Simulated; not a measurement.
# Sm3CdIn, a composed functional: a self-consistent calculation at fixed positions

Program: an electronic-structure code (development build), plane waves with its own PAW datasets. The cell is disordered. It was generated, and needn't be a real material.

## Input

Lengths are in Å, energies in eV and positions fractional. Keys for the starting density, mixing and convergence are left out.

```yaml
crystal:
  lattice:
    - [4.9491, -0.047545, 0.954393]
    - [0.687397, 5.942401, 0.382021]
    - [-1.251195, 0.197085, 4.646967]
  atoms:
    - { symbol: Sm, position: [0.239715, 0.191289, 0.092612] }
    - { symbol: Sm, position: [0.552908, 0.637575, 0.075206] }
    - { symbol: Sm, position: [0.993035, 0.554301, 0.594568] }
    - { symbol: Cd, position: [0.725348, 0.146028, 0.758517] }
    - { symbol: In, position: [0.311538, 0.929476, 0.605149] }
kpoints:
  mp_grid: { grid: [4, 3, 4], shift: [0.0, 0.0, 0.5] }
magnetization:
  spin_polarized: false
scf:
  occupations: { method: fermi_dirac }
  lower_state_search: standard
hamiltonian:
  pseudopotentials: { kind: paw }
  xc: { exchange: r2scan, correlation: pbesol }
basis:
  ecutwfc: 500
```

## Result

- Free energy: -38689.3257 eV per cell, -7737.8651 eV per atom (its zero depends on the PAW datasets)
- Energy extrapolated to zero smearing: -38689.1487 eV per cell
- Valence electrons: 81
- k-points at the start of the run: 24
- Spin: not polarised

Electrons near each atom are the smooth valence density's integral over a sphere (radii in Å: Sm 1.40, Cd 1.40, In 1.40). The spheres may overlap, only waves up to 11 Å⁻¹ are summed, and the values aren't ionic charges.

| Atom | Electrons |
|---|---|
| Sm 1 | 13.90 |
| Sm 2 | 13.81 |
| Sm 3 | 13.82 |
| Cd 4 | 18.90 |
| In 5 | 11.83 |

Long-wave Fourier components of the smooth valence density, as its integral over the cell times exp(-iG·r), in electrons:

| h k l | d, Å | Re | Im |
|---|---|---|---|
| 0 1 0 | 5.934 | 4.63 | -7.29 |
| 1 0 0 | 4.990 | -5.08 | -0.65 |
| 0 0 1 | 4.788 | 3.74 | 17.9 |
| 1 1 0 | 4.070 | -4.87 | -9.69 |
| 0 1 1 | 3.884 | 5.48 | 2.06 |
| 1 -1 0 | 3.610 | -10.9 | -0.47 |
| 1 0 -1 | 3.605 | 0.30 | -3.91 |
| 0 1 -1 | 3.586 | -6.77 | -17.0 |
| 1 0 1 | 3.322 | -26.4 | 6.20 |
| 1 1 -1 | 3.118 | 15.8 | -14.0 |
| 1 1 1 | 3.084 | -9.09 | 2.00 |
| 1 -1 -1 | 3.046 | 25.1 | 37.0 |
| 0 2 0 | 2.967 | 0.19 | -26.7 |
| 1 -1 1 | 2.743 | 20.8 | -17.4 |

This state isn't known to be the ground state.
